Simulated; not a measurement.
# Pt2O4, a composed functional: a self-consistent calculation at fixed positions

Program: an electronic-structure code (development build), plane waves with its own PAW datasets. The cell is a known structure type with other elements put in, then strained and with its atoms displaced. It was generated, and needn't be a real material.

## Input

Lengths are in Å, energies in eV and positions fractional. Keys for the starting density, mixing and convergence are left out.

```yaml
crystal:
  lattice:
    - [4.655916, -0.104206, 0.049459]
    - [-0.104206, 4.475087, 0.046391]
    - [0.034677, 0.032526, 3.1032]
  atoms:
    - { symbol: Pt, position: [0.001332, 0.00833, 0.021036] }
    - { symbol: Pt, position: [0.455571, 0.507398, 0.500606] }
    - { symbol: O, position: [0.295786, 0.329642, 0.987683] }
    - { symbol: O, position: [0.197581, 0.804733, 0.52887] }
    - { symbol: O, position: [0.707829, 0.700426, 0.016997] }
    - { symbol: O, position: [0.786484, 0.238462, 0.50949] }
kpoints:
  mp_grid: { grid: [3, 3, 4], shift: [0, 0, 0] }
magnetization:
  spin_polarized: false
scf:
  occupations: { method: fermi_dirac }
hamiltonian:
  pseudopotentials: { kind: paw }
  xc: { exchange: pbesol, correlation: pbesol, exx: { coeff: 0.184 } }
basis:
  ecutwfc: 420
```

## Result

The hybrid ran on the mesh above. Its free energy and density were then corrected to a 4×4×6 mesh, by adding the change that a PBEsol run showed between the two meshes.

- Free energy: -27063.4183 eV per cell, -4510.5697 eV per atom (its zero depends on the PAW datasets)
- Valence electrons: 60
- k-points at the start of the run: 19
- Spin: not polarised

Electrons near each atom are the smooth valence density's integral over a sphere (radii in Å: Pt 1.40, O 0.95). The spheres may overlap, only waves up to 11 Å⁻¹ are summed, and the values aren't ionic charges.

| Atom | Electrons |
|---|---|
| Pt 1 | 17.42 |
| Pt 2 | 17.92 |
| O 3 | 5.93 |
| O 4 | 5.81 |
| O 5 | 5.74 |
| O 6 | 5.63 |

Long-wave Fourier components of the smooth valence density, as the integral over the cell of the density times exp(-iG·r), in electrons:

| h k l | d, Å | Re | Im |
|---|---|---|---|
| 1 0 0 | 4.651 | 0.60 | -3.74 |
| 0 1 0 | 4.471 | -1.97 | 0.01 |
| 1 -1 0 | 3.300 | 23.3 | 3.39 |
| 1 1 0 | 3.152 | 23.6 | 1.80 |
| 0 0 1 | 3.102 | -0.06 | -0.46 |
| 1 0 1 | 2.608 | 14.9 | 1.39 |
| 0 1 1 | 2.575 | 13.6 | -1.37 |
| 1 0 -1 | 2.554 | 12.3 | 3.20 |
| 0 1 -1 | 2.523 | 12.9 | 0.60 |
| 2 0 0 | 2.326 | 2.82 | 3.70 |
| 1 -1 1 | 2.260 | 13.4 | -2.29 |
| 1 -1 -1 | 2.260 | 12.8 | 1.29 |
| 1 1 1 | 2.245 | -12.4 | -1.12 |
| 0 2 0 | 2.235 | 4.62 | 1.08 |

This state isn't known to be the ground state.
